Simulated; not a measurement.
# Ge4Gd2Li2, r2SCAN: a self-consistent calculation at fixed positions

Program: an electronic-structure code (development build), plane waves with its own PAW datasets. The cell is a known structure type with other elements put in, at an estimated volume. It was generated, and needn't be a real material.

## Input

Lengths are in Å, energies in eV and positions fractional. Keys for the starting density, mixing and convergence are left out.

```yaml
crystal:
  lattice:
    - [0.0, 4.82665265, 0.0]
    - [4.82665265, 0.0, 0.0]
    - [2.41332633, 2.41332633, -5.44682585]
  atoms:
    - { symbol: Ge, position: [0.219, 0.219, 0.562] }
    - { symbol: Ge, position: [0.969, 0.469, 0.062] }
    - { symbol: Ge, position: [0.531, 0.031, 0.938] }
    - { symbol: Ge, position: [0.781, 0.781, 0.438] }
    - { symbol: Gd, position: [0.0, 0.0, 0.0], spin: 7.0 }
    - { symbol: Gd, position: [0.75, 0.25, 0.5], spin: -7.0 }
    - { symbol: Li, position: [0.5, 0.5, 0.0] }
    - { symbol: Li, position: [0.25, 0.75, 0.5] }
kpoints:
  mp_grid: { grid: [4, 4, 4], shift: [0.0, 0.0, 0.5] }
magnetization:
  spin_polarized: true
scf:
  occupations: { method: fermi_dirac, width: 0.0759 }
hamiltonian:
  pseudopotentials: { kind: paw }
  xc: r2scan
basis:
  ecutwfc: 500
```

## Result

- Free energy: -36306.5950 eV per cell, -4538.3244 eV per atom (its zero depends on the PAW datasets)
- Energy extrapolated to zero smearing: -36306.5626 eV per cell
- Valence electrons: 98
- k-points at the start of the run: 11
- Spin: collinear
- Total spin moment of the cell: about 0.0 μB

Electrons near each atom are the smooth valence density's integral over a sphere (radii in Å: Ge 1.40, Gd 1.40, Li 1.40). The spheres may overlap, only waves up to 11 Å⁻¹ are summed, and the values aren't ionic charges. The spin moments are the program's own, from other spheres that don't overlap.

| Atom | Electrons | Spin moment, μB |
|---|---|---|
| Ge 1 | 13.53 | 0.01 |
| Ge 2 | 13.53 | -0.01 |
| Ge 3 | 13.53 | -0.01 |
| Ge 4 | 13.53 | 0.01 |
| Gd 5 | 16.77 | 6.91 |
| Gd 6 | 16.77 | -6.91 |
| Li 7 | 3.08 | -0.01 |
| Li 8 | 3.08 | 0.01 |

Long-wave Fourier components of the smooth valence density, as its integral over the cell times exp(-iG·r), in electrons:

| h k l | d, Å | Re | Im |
|---|---|---|---|
| 0 1 1 | 4.413 | 15.9 | 15.9 |
| 1 0 1 | 4.413 | 15.9 | -15.9 |
| 0 1 0 | 4.413 | 15.9 | -15.9 |
| 1 0 0 | 4.413 | 15.9 | 15.9 |
| 0 1 2 | 2.902 | -2.26 | 2.26 |
| 0 1 -1 | 2.902 | -2.26 | -2.26 |
| 1 0 2 | 2.902 | -2.26 | -2.26 |
| 1 0 -1 | 2.902 | -2.26 | 2.26 |
| 1 -1 1 | 2.892 | -11.2 | 0.00 |
| 1 -1 -1 | 2.892 | -11.2 | 0.00 |
| 1 1 0 | 2.892 | -11.2 | 0.00 |
| 1 1 2 | 2.892 | -11.2 | 0.00 |
| 0 0 2 | 2.723 | 48.5 | 0.00 |
| 0 2 1 | 2.413 | 53.5 | 0.00 |

This state isn't known to be the ground state.
